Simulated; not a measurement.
# B2Ru3Er, a composed functional: a self-consistent calculation at fixed positions

Program: an electronic-structure code (development build), plane waves with its own PAW datasets. The cell is strained, with displaced atoms. It was generated, and needn't be a real material.

## Input

Lengths are in Å, energies in eV and positions fractional. Keys for the starting density, mixing and convergence are left out.

```yaml
crystal:
  lattice:
    - [2.600108, 4.763282, 0.03306]
    - [-2.787478, 4.871461, -0.004221]
    - [0.020574, 0.009188, 3.007526]
  atoms:
    - { symbol: B, position: [0.316133, 0.348969, 0.990455] }
    - { symbol: B, position: [0.661625, 0.684207, 0.979328] }
    - { symbol: Ru, position: [0.492582, 0.479314, 0.511174] }
    - { symbol: Ru, position: [0.512255, 0.997708, 0.532048] }
    - { symbol: Ru, position: [0.981021, 0.502655, 0.458443] }
    - { symbol: Er, position: [0.988641, 0.01377, 0.014154] }
kpoints:
  mp_grid: { grid: [4, 4, 6], shift: [0.0, 0.5, 0.0] }
magnetization:
  spin_polarized: false
scf:
  occupations: { method: fermi_dirac }
  lower_state_search: standard
hamiltonian:
  pseudopotentials: { kind: paw }
  xc: { exchange: r2scan, correlation: pbe }
basis:
  ecutwfc: 500
```

## Result

- Free energy: -30080.2766 eV per cell, -5013.3794 eV per atom (its zero depends on the PAW datasets)
- Energy extrapolated to zero smearing: -30080.0681 eV per cell
- Valence electrons: 76
- k-points at the start of the run: 48
- Spin: not polarised

Electrons near each atom are the smooth valence density's integral over a sphere (radii in Å: B 1.15, Ru 1.40, Er 1.40). The spheres may overlap, only waves up to 11 Å⁻¹ are summed, and the values aren't ionic charges.

| Atom | Electrons |
|---|---|
| B 1 | 3.30 |
| B 2 | 3.26 |
| Ru 3 | 15.53 |
| Ru 4 | 15.60 |
| Ru 5 | 15.67 |
| Er 6 | 20.06 |

Long-wave Fourier components of the smooth valence density, as its integral over the cell times exp(-iG·r), in electrons:

| h k l | d, Å | Re | Im |
|---|---|---|---|
| 1 1 0 | 4.814 | 2.72 | 1.58 |
| 0 1 0 | 4.781 | 3.08 | -2.64 |
| 1 0 0 | 4.622 | 3.08 | 3.07 |
| 0 0 1 | 3.007 | -11.2 | -0.88 |
| 1 2 0 | 2.806 | 7.41 | -3.37 |
| 2 1 0 | 2.710 | 7.25 | -4.30 |
| 1 -1 0 | 2.692 | 6.77 | 1.43 |
| 1 1 1 | 2.558 | 19.2 | -1.51 |
| 0 1 -1 | 2.556 | 19.8 | -2.16 |
| 1 1 -1 | 2.543 | 19.8 | -1.05 |
| 1 0 1 | 2.538 | 20.2 | -5.91 |
| 0 1 1 | 2.535 | 19.5 | 1.76 |
| 1 0 -1 | 2.503 | 19.6 | 5.14 |
| 2 2 0 | 2.407 | 33.5 | 3.00 |

This state isn't known to be the ground state.
